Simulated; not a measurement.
# Al8N7C, r2SCAN: a self-consistent calculation at fixed positions

Program: an electronic-structure code (development build), plane waves with its own PAW datasets. The cell is a crystal's, with a point defect. It was generated, and needn't be a real material.

## Input

Lengths are in Å, energies in eV and positions fractional. Keys for the starting density, mixing and convergence are left out.

```yaml
crystal:
  lattice:
    - [0.0, 4.37159398, 4.37159398]
    - [4.37159398, 0.0, 4.37159398]
    - [4.37159398, 4.37159398, 0.0]
  atoms:
    - { symbol: Al, position: [0.0, 0.0, 0.0] }
    - { symbol: Al, position: [0.0, 0.0, 0.5] }
    - { symbol: Al, position: [0.0, 0.5, 0.0] }
    - { symbol: Al, position: [0.0, 0.5, 0.5] }
    - { symbol: Al, position: [0.5, 0.0, 0.0] }
    - { symbol: Al, position: [0.5, 0.0, 0.5] }
    - { symbol: Al, position: [0.5, 0.5, 0.0] }
    - { symbol: Al, position: [0.5, 0.5, 0.5] }
    - { symbol: "N", position: [0.125, 0.125, 0.125] }
    - { symbol: "N", position: [0.125, 0.125, 0.625] }
    - { symbol: "N", position: [0.125, 0.625, 0.125] }
    - { symbol: "N", position: [0.125, 0.625, 0.625] }
    - { symbol: "N", position: [0.625, 0.125, 0.125] }
    - { symbol: "N", position: [0.625, 0.125, 0.625] }
    - { symbol: "N", position: [0.625, 0.625, 0.125] }
    - { symbol: C, position: [0.625, 0.625, 0.625], spin: 1.0 }
kpoints:
  mp_grid: { grid: [4, 4, 4], shift: [0.0, 0.0, 0.0] }
magnetization:
  spin_polarized: true
scf:
  occupations: { method: fermi_dirac, width: 0.0201 }
hamiltonian:
  pseudopotentials: { kind: paw }
  xc: r2scan
basis:
  ecutwfc: 500
```

## Result

- Free energy: -7289.1328 eV per cell, -455.5708 eV per atom (its zero depends on the PAW datasets)
- Energy extrapolated to zero smearing: -7289.1301 eV per cell
- Valence electrons: 63
- k-points at the start of the run: 8
- Spin: collinear
- Total spin moment of the cell: about 1.0 μB

Electrons near each atom are the smooth valence density's integral over a sphere (radii in Å: Al 1.40, N 1.02, C 1.06). The spheres may overlap, only waves up to 11 Å⁻¹ are summed, and the values aren't ionic charges. The spin moments are the program's own, from other spheres that don't overlap.

| Atom | Electrons | Spin moment, μB |
|---|---|---|
| Al 1 | 3.43 | 0.00 |
| Al 2 | 3.43 | 0.00 |
| Al 3 | 3.43 | 0.00 |
| Al 4 | 3.45 | 0.01 |
| Al 5 | 3.43 | 0.00 |
| Al 6 | 3.45 | 0.01 |
| Al 7 | 3.45 | 0.01 |
| Al 8 | 3.45 | 0.01 |
| N 9 | 5.21 | 0.00 |
| N 10 | 5.20 | 0.05 |
| N 11 | 5.20 | 0.05 |
| N 12 | 5.20 | 0.05 |
| N 13 | 5.20 | 0.05 |
| N 14 | 5.20 | 0.05 |
| N 15 | 5.20 | 0.05 |
| C 16 | 4.15 | 0.37 |

Long-wave Fourier components of the smooth valence density, as its integral over the cell times exp(-iG·r), in electrons:

| h k l | d, Å | Re | Im |
|---|---|---|---|
| 0 0 1 | 5.048 | 0.69 | -0.69 |
| 0 1 0 | 5.048 | 0.69 | -0.69 |
| 1 0 0 | 5.048 | 0.69 | -0.69 |
| 1 1 1 | 5.048 | -0.69 | -0.69 |
| 0 1 1 | 4.372 | 0.00 | 0.96 |
| 1 0 1 | 4.372 | 0.00 | 0.96 |
| 1 1 0 | 4.372 | 0.00 | 0.96 |
| 0 1 -1 | 3.091 | -1.00 | 0.00 |
| 1 0 -1 | 3.091 | -1.00 | 0.00 |
| 1 1 2 | 3.091 | 1.00 | 0.00 |
| 1 2 1 | 3.091 | 1.00 | 0.00 |
| 1 -1 0 | 3.091 | -1.00 | 0.00 |
| 2 1 1 | 3.091 | 1.00 | 0.00 |
| 0 1 2 | 2.636 | -0.71 | -0.71 |

This state isn't known to be the ground state.
